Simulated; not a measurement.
# Bi7TlAu16, a composed functional: a self-consistent calculation at fixed positions

Program: an electronic-structure code (development build), plane waves with its own PAW datasets. The cell is a crystal's, with a point defect. It was generated, and needn't be a real material.

## Input

Lengths are in Å, energies in eV and positions fractional. Keys for the starting density, mixing and convergence are left out.

```yaml
crystal:
  lattice:
    - [-8.106066, -0.005522, -0.032184]
    - [0.032184, -0.005374, 8.050649]
    - [4.074647, 8.032626, 4.036043]
  atoms:
    - { symbol: Bi, position: [0.996883, 0.007159, 0.996388] }
    - { symbol: Bi, position: [0.484951, 0.495658, 0.993268] }
    - { symbol: Bi, position: [0.718826, 0.746666, 0.506365] }
    - { symbol: Bi, position: [0.249557, 0.255404, 0.48913] }
    - { symbol: Bi, position: [0.888669, 0.11143, 0.259503] }
    - { symbol: Bi, position: [0.366719, 0.630799, 0.231457] }
    - { symbol: Bi, position: [0.599465, 0.859812, 0.755435] }
    - { symbol: Tl, position: [0.143993, 0.365368, 0.76723] }
    - { symbol: Au, position: [0.658237, 0.309849, 0.636911] }
    - { symbol: Au, position: [0.17398, 0.810916, 0.610607] }
    - { symbol: Au, position: [0.944949, 0.567098, 0.13897] }
    - { symbol: Au, position: [0.429098, 0.082656, 0.108298] }
    - { symbol: Au, position: [0.789405, 0.413409, 0.875984] }
    - { symbol: Au, position: [0.311458, 0.949225, 0.864832] }
    - { symbol: Au, position: [0.539342, 0.195851, 0.369605] }
    - { symbol: Au, position: [0.047176, 0.669955, 0.358169] }
    - { symbol: Au, position: [0.799518, 0.451065, 0.376167] }
    - { symbol: Au, position: [0.32761, 0.921386, 0.376559] }
    - { symbol: Au, position: [0.556169, 0.18896, 0.880378] }
    - { symbol: Au, position: [0.047167, 0.688606, 0.872763] }
    - { symbol: Au, position: [0.920308, 0.072107, 0.616897] }
    - { symbol: Au, position: [0.428461, 0.582687, 0.607558] }
    - { symbol: Au, position: [0.67984, 0.823505, 0.128182] }
    - { symbol: Au, position: [0.171618, 0.312487, 0.130433] }
kpoints:
  mp_grid: { grid: [3, 3, 3], shift: [0.0, 0.0, 0.0] }
magnetization:
  spin_polarized: false
scf:
  occupations: { method: fermi_dirac }
  lower_state_search: "off"
hamiltonian:
  pseudopotentials: { kind: paw }
  xc: { exchange: { slater: 0.58, pbe: 0.42 }, correlation: pbe }
basis:
  ecutwfc: 420
```

## Result

- Free energy: -303221.0391 eV per cell, -12634.2100 eV per atom (its zero depends on the PAW datasets)
- Energy extrapolated to zero smearing: -303220.9018 eV per cell
- Valence electrons: 422
- k-points at the start of the run: 14
- Spin: not polarised

Electrons near each atom are the smooth valence density's integral over a sphere (radii in Å: Bi 1.40, Tl 1.40, Au 1.40). The spheres may overlap, only waves up to 11 Å⁻¹ are summed, and the values aren't ionic charges.

| Atom | Electrons |
|---|---|
| Bi 1 | 12.64 |
| Bi 2 | 12.66 |
| Bi 3 | 12.66 |
| Bi 4 | 12.66 |
| Bi 5 | 12.63 |
| Bi 6 | 12.65 |
| Bi 7 | 12.65 |
| Tl 8 | 11.20 |
| Au 9 | 17.86 |
| Au 10 | 17.75 |
| Au 11 | 17.90 |
| Au 12 | 17.84 |
| Au 13 | 17.86 |
| Au 14 | 17.78 |
| Au 15 | 17.79 |
| Au 16 | 17.93 |
| Au 17 | 17.78 |
| Au 18 | 17.86 |
| Au 19 | 17.95 |
| Au 20 | 17.72 |
| Au 21 | 17.71 |
| Au 22 | 17.90 |
| Au 23 | 17.81 |
| Au 24 | 17.80 |

Long-wave Fourier components of the smooth valence density, as its integral over the cell times exp(-iG·r), in electrons:

| h k l | d, Å | Re | Im |
|---|---|---|---|
| 0 0 1 | 8.033 | 0.99 | -4.90 |
| 1 0 -1 | 7.241 | 6.14 | 8.99 |
| 1 0 0 | 7.233 | -10.2 | -3.05 |
| 0 1 0 | 7.201 | -0.14 | -1.00 |
| 0 1 1 | 7.194 | 5.82 | -2.41 |
| 1 -1 -1 | 5.735 | -4.61 | -2.37 |
| 1 1 0 | 5.689 | -1.27 | 2.56 |
| 1 -1 -2 | 4.667 | -43.8 | 44.6 |
| 1 -1 0 | 4.667 | -38.0 | -42.3 |
| 1 1 -1 | 4.647 | -42.2 | -43.4 |
| 1 1 1 | 4.639 | -38.6 | 52.2 |
| 1 0 -2 | 4.471 | -5.63 | -1.41 |
| 1 0 1 | 4.465 | -0.88 | -9.10 |
| 0 1 -1 | 4.462 | -0.03 | -13.5 |

This state isn't known to be the ground state.
